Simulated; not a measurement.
# VNi2, a composed functional: a self-consistent calculation at fixed positions

Program: an electronic-structure code (development build), plane waves with its own PAW datasets. The cell matches entry 1523674 of the Crystallography Open Database, at 0.985 times its volume per atom.

## Input

Lengths are in Å, energies in eV and positions fractional. Keys for the starting density, mixing and convergence are left out.

```yaml
crystal:
  lattice:
    - [0.0, 0.0, 3.530777]
    - [2.545861, 0.0, 0.0]
    - [1.27293, 3.800883, -1.765389]
  atoms:
    - { symbol: V, position: [0.0, 0.0, 0.0] }
    - { symbol: Ni, position: [0.334, 0.666, 0.668] }
    - { symbol: Ni, position: [0.666, 0.334, 0.332] }
kpoints:
  mp_grid: { grid: [4, 5, 3], shift: [0, 0, 0] }
magnetization:
  spin_polarized: false
scf:
  occupations: { method: fermi_dirac }
hamiltonian:
  pseudopotentials: { kind: paw }
  xc:
    exchange: pbe
    correlation: pbe
    exx: { coeff: 0.106, omega: 0.302 }
basis:
  ecutwfc: 420
```

## Result

The hybrid ran on the mesh above. Its free energy and density were then corrected to a 6×7×5 mesh, by adding the change that a PBE run showed between the two meshes.

- Free energy: -14590.0613 eV per cell, -4863.3538 eV per atom (its zero depends on the PAW datasets)
- Valence electrons: 49
- k-points at the start of the run: 31
- Spin: not polarised

Electrons near each atom are the smooth valence density's integral over a sphere (radii in Å: V 1.40, Ni 1.38). The spheres may overlap, only waves up to 11 Å⁻¹ are summed, and the values aren't ionic charges.

| Atom | Electrons |
|---|---|
| V 1 | 12.54 |
| Ni 2 | 18.07 |
| Ni 3 | 18.07 |

Long-wave Fourier components of the smooth valence density, as its integral over the cell times exp(-iG·r), in electrons:

| h k l | d, Å | Re | Im |
|---|---|---|---|
| 0 0 1 | 3.801 | -5.11 | 0.00 |
| 1 0 0 | 3.202 | -5.46 | 0.00 |
| 1 0 -1 | 3.202 | -5.46 | 0.00 |
| 0 1 1 | 2.414 | -5.28 | 0.00 |
| 0 1 0 | 2.414 | -5.28 | 0.00 |
| 1 1 0 | 2.065 | 27.3 | 0.00 |
| 1 -1 -1 | 2.065 | 27.2 | 0.00 |
| 1 0 1 | 2.059 | 27.2 | 0.00 |
| 1 0 -2 | 2.059 | 27.2 | 0.00 |
| 0 0 2 | 1.900 | -4.99 | 0.00 |
| 1 1 1 | 1.815 | -4.48 | 0.00 |
| 1 1 -1 | 1.815 | -4.48 | 0.00 |
| 1 -1 -2 | 1.815 | -4.48 | 0.00 |
| 1 -1 0 | 1.815 | -4.48 | 0.00 |

This state isn't known to be the ground state.
